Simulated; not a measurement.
# Nb2Cu4Se8K2, PBE: a self-consistent calculation at fixed positions

Program: an electronic-structure code (development build), plane waves with its own PAW datasets. The cell is a slab in vacuum. It was generated, and needn't be a real material.

## Input

Lengths are in Å, energies in eV and positions fractional. Keys for the starting density, mixing and convergence are left out.

```yaml
crystal:
  lattice:
    - [9.590909, 0.0, 0.0]
    - [-1.857246, 9.722855, 0.0]
    - [0.0, 0.0, 20.3990246]
  atoms:
    - { symbol: Nb, position: [0.518033, 0.298321, 0.54428393] }
    - { symbol: Nb, position: [0.110714, 0.825147, 0.48244381] }
    - { symbol: Cu, position: [0.969801, 0.005339, 0.40925639] }
    - { symbol: Cu, position: [0.305444, 0.069918, 0.51872443] }
    - { symbol: Se, position: [0.563062, 0.083403, 0.5174402] }
    - { symbol: Se, position: [0.227942, 0.000539, 0.40632859] }
    - { symbol: K, position: [0.502505, 0.716063, 0.55723766] }
    - { symbol: K, position: [0.961563, 0.464271, 0.58353328] }
    - { symbol: Se, position: [0.62788, 0.465264, 0.46755919] }
    - { symbol: Se, position: [0.167836, 0.609727, 0.45249489] }
    - { symbol: Cu, position: [0.68193, 0.236758, 0.43849724] }
    - { symbol: Cu, position: [0.946025, 0.890309, 0.59212716] }
    - { symbol: Se, position: [0.9419, 0.23908, 0.43705609] }
    - { symbol: Se, position: [0.852276, 0.832181, 0.48400854] }
    - { symbol: Se, position: [0.263146, 0.295338, 0.54067535] }
    - { symbol: Se, position: [0.198843, 0.885585, 0.59367141] }
kpoints:
  mp_grid: { grid: [2, 2, 1], shift: [0.0, 0.5, 0.0] }
magnetization:
  spin_polarized: false
scf:
  occupations: { method: fermi_dirac }
hamiltonian:
  pseudopotentials: { kind: paw }
  xc: pbe
basis:
  ecutwfc: 420
efield:
  axis: 3
  dipole_correction: true
  amplitude: 0.221
```

## Result

- Free energy: -82437.7439 eV per cell, -5152.3590 eV per atom (its zero depends on the PAW datasets)
- Energy extrapolated to zero smearing: -82437.5928 eV per cell
- Valence electrons: 248
- k-points at the start of the run: 2
- Spin: not polarised

Electrons near each atom are the smooth valence density's integral over a sphere (radii in Å: Nb 1.40, Cu 1.40, Se 1.40, K 1.40). The spheres may overlap, only waves up to 11 Å⁻¹ are summed, and the values aren't ionic charges.

| Atom | Electrons |
|---|---|
| Nb 1 | 11.49 |
| Nb 2 | 11.48 |
| Cu 3 | 18.40 |
| Cu 4 | 18.69 |
| Se 5 | 15.23 |
| Se 6 | 15.06 |
| K 7 | 7.78 |
| K 8 | 7.78 |
| Se 9 | 15.07 |
| Se 10 | 15.00 |
| Cu 11 | 18.41 |
| Cu 12 | 18.28 |
| Se 13 | 14.85 |
| Se 14 | 15.09 |
| Se 15 | 15.03 |
| Se 16 | 15.12 |

Long-wave Fourier components of the smooth valence density, as its integral over the cell times exp(-iG·r), in electrons:

| h k l | d, Å | Re | Im |
|---|---|---|---|
| 0 0 1 | 20.399 | -227 | -5.39 |
| 0 0 2 | 10.200 | 172 | 10.4 |
| 0 1 0 | 9.723 | 60.6 | -17.7 |
| 1 0 0 | 9.421 | 30.7 | -19.2 |
| 0 1 1 | 8.777 | -66.0 | 15.2 |
| 0 1 -1 | 8.777 | -38.7 | 21.3 |
| 1 0 1 | 8.553 | -13.8 | 8.29 |
| 1 0 -1 | 8.553 | -32.2 | 24.6 |
| 1 -1 0 | 7.506 | 13.1 | -63.6 |
| 1 -1 1 | 7.044 | -2.73 | 62.9 |
| 1 -1 -1 | 7.044 | -18.6 | 53.9 |
| 0 1 2 | 7.038 | 52.6 | -15.5 |
| 0 1 -2 | 7.038 | 9.22 | -23.0 |
| 1 0 2 | 6.920 | -14.6 | 6.32 |

This state isn't known to be the ground state.
